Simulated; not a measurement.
# LiIrF5, PBEsol: a self-consistent calculation at fixed positions

Program: an electronic-structure code (development build), plane waves with its own PAW datasets. The cell is a crystal's, with a point defect. It was generated, and needn't be a real material.

## Input

Lengths are in Å, energies in eV and positions fractional. Keys for the starting density, mixing and convergence are left out.

```yaml
crystal:
  lattice:
    - [2.521078, 4.361019, -0.001737]
    - [-2.520592, 4.360739, -0.00464]
    - [-2.518149, 1.450178, 4.51911]
  atoms:
    - { symbol: Li, position: [0.512181, 0.001042, 0.511] }
    - { symbol: Ir, position: [0.978949, 0.01651, 0.017656] }
    - { symbol: F, position: [0.635077, 0.461863, 0.742617] }
    - { symbol: F, position: [0.877577, 0.870045, 0.718161] }
    - { symbol: F, position: [0.782075, 0.84622, 0.247864] }
    - { symbol: F, position: [0.397786, 0.51626, 0.222097] }
    - { symbol: F, position: [0.14573, 0.116879, 0.204213] }
kpoints:
  mp_grid: { grid: [4, 5, 4], shift: [0.0, 0.0, 0.5] }
magnetization:
  spin_polarized: false
scf:
  occupations: { method: fermi_dirac, width: 0.019 }
  lower_state_search: "off"
hamiltonian:
  pseudopotentials: { kind: paw }
  xc: pbesol
total_charge: 2
basis:
  ecutwfc: 420
```

## Result

- Free energy: -16004.8042 eV per cell, -2286.4006 eV per atom (its zero depends on the PAW datasets)
- Energy extrapolated to zero smearing: -16004.7918 eV per cell
- Valence electrons: 53
- k-points at the start of the run: 40
- Spin: not polarised

Electrons near each atom are the smooth valence density's integral over a sphere (radii in Å: Li 1.40, Ir 1.40, F 0.96). The spheres may overlap, only waves up to 11 Å⁻¹ are summed, and the values aren't ionic charges.

| Atom | Electrons |
|---|---|
| Li 1 | 3.25 |
| Ir 2 | 16.72 |
| F 3 | 6.61 |
| F 4 | 6.49 |
| F 5 | 6.64 |
| F 6 | 6.50 |
| F 7 | 6.73 |

Long-wave Fourier components of the smooth valence density, as its integral over the cell times exp(-iG·r), in electrons:

| h k l | d, Å | Re | Im |
|---|---|---|---|
| 0 0 1 | 4.522 | 11.7 | -7.19 |
| 1 0 0 | 4.156 | 10.2 | 8.12 |
| 1 1 0 | 4.153 | 15.4 | 4.83 |
| 0 1 1 | 4.153 | 7.99 | -7.67 |
| 0 1 0 | 3.673 | 13.1 | 3.31 |
| 1 0 -1 | 3.670 | 22.8 | -0.55 |
| 1 1 1 | 3.666 | 12.6 | 0.89 |
| 1 1 -1 | 2.679 | 11.4 | -4.23 |
| 1 0 1 | 2.678 | 0.72 | -2.27 |
| 0 1 2 | 2.676 | 9.93 | -8.36 |
| 1 -1 -1 | 2.521 | 1.37 | 8.78 |
| 2 1 0 | 2.519 | -4.13 | -0.46 |
| 1 2 1 | 2.518 | -2.18 | 0.62 |
| 0 1 -1 | 2.306 | 6.16 | 1.40 |

This state isn't known to be the ground state.
